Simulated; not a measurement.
# Ta4Hf2, PBEsol with spin-orbit coupling: a self-consistent calculation at fixed positions

Program: an electronic-structure code (development build), plane waves with its own PAW datasets. The cell is a known structure type with other elements put in, at an estimated volume. It was generated, and needn't be a real material.

## Input

Lengths are in Å, energies in eV and positions fractional. Keys for the starting density, mixing and convergence are left out.

```yaml
crystal:
  lattice:
    - [0.0, 3.82141, 3.82141]
    - [3.82141, 0.0, 3.82141]
    - [3.82141, 3.82141, 0.0]
  atoms:
    - { symbol: Ta, position: [0.625, 0.625, 0.625] }
    - { symbol: Ta, position: [0.125, 0.625, 0.625] }
    - { symbol: Ta, position: [0.625, 0.625, 0.125] }
    - { symbol: Ta, position: [0.625, 0.125, 0.625] }
    - { symbol: Hf, position: [0.0, 0.0, 0.0] }
    - { symbol: Hf, position: [0.25, 0.25, 0.25] }
kpoints:
  mp_grid: { grid: [4, 4, 4], shift: [0.0, 0.0, 0.0] }
magnetization:
  noncollinear: true
  spin_orbit: true
scf:
  occupations: { method: fermi_dirac }
hamiltonian:
  pseudopotentials: { kind: paw_fr }
  xc: pbesol
basis:
  ecutwfc: 420
```

## Result

- Free energy: -70546.4864 eV per cell, -11757.7477 eV per atom (its zero depends on the PAW datasets)
- Energy extrapolated to zero smearing: -70546.3164 eV per cell
- Valence electrons: 104
- k-points at the start of the run: 8
- Spin: spinor wavefunctions, with every site's spin moment under 0.01 μB

Electrons near each atom are the smooth valence density's integral over a sphere (radii in Å: Ta 1.40, Hf 1.40). The spheres may overlap, only waves up to 11 Å⁻¹ are summed, and the values aren't ionic charges.

| Atom | Electrons |
|---|---|
| Ta 1 | 11.64 |
| Ta 2 | 11.64 |
| Ta 3 | 11.64 |
| Ta 4 | 11.64 |
| Hf 5 | 23.98 |
| Hf 6 | 23.98 |

Long-wave Fourier components of the smooth valence density, as its integral over the cell times exp(-iG·r), in electrons:

| h k l | d, Å | Re | Im |
|---|---|---|---|
| 0 0 1 | 4.413 | 7.99 | -7.99 |
| 0 1 0 | 4.413 | 7.99 | -7.99 |
| 1 0 0 | 4.413 | 7.99 | -7.99 |
| 1 1 1 | 4.413 | 7.99 | 7.99 |
| 1 2 1 | 2.702 | 32.2 | 0.00 |
| 2 1 1 | 2.702 | 32.2 | 0.00 |
| 0 1 -1 | 2.702 | 32.2 | 0.00 |
| 1 0 -1 | 2.702 | 32.2 | 0.00 |
| 1 1 2 | 2.702 | 32.2 | 0.00 |
| 1 -1 0 | 2.702 | 32.2 | 0.00 |
| 0 1 2 | 2.304 | 20.4 | 20.4 |
| 0 2 1 | 2.304 | 20.4 | 20.4 |
| 1 0 2 | 2.304 | 20.4 | 20.4 |
| 1 2 2 | 2.304 | 20.4 | -20.4 |

This state isn't known to be the ground state.
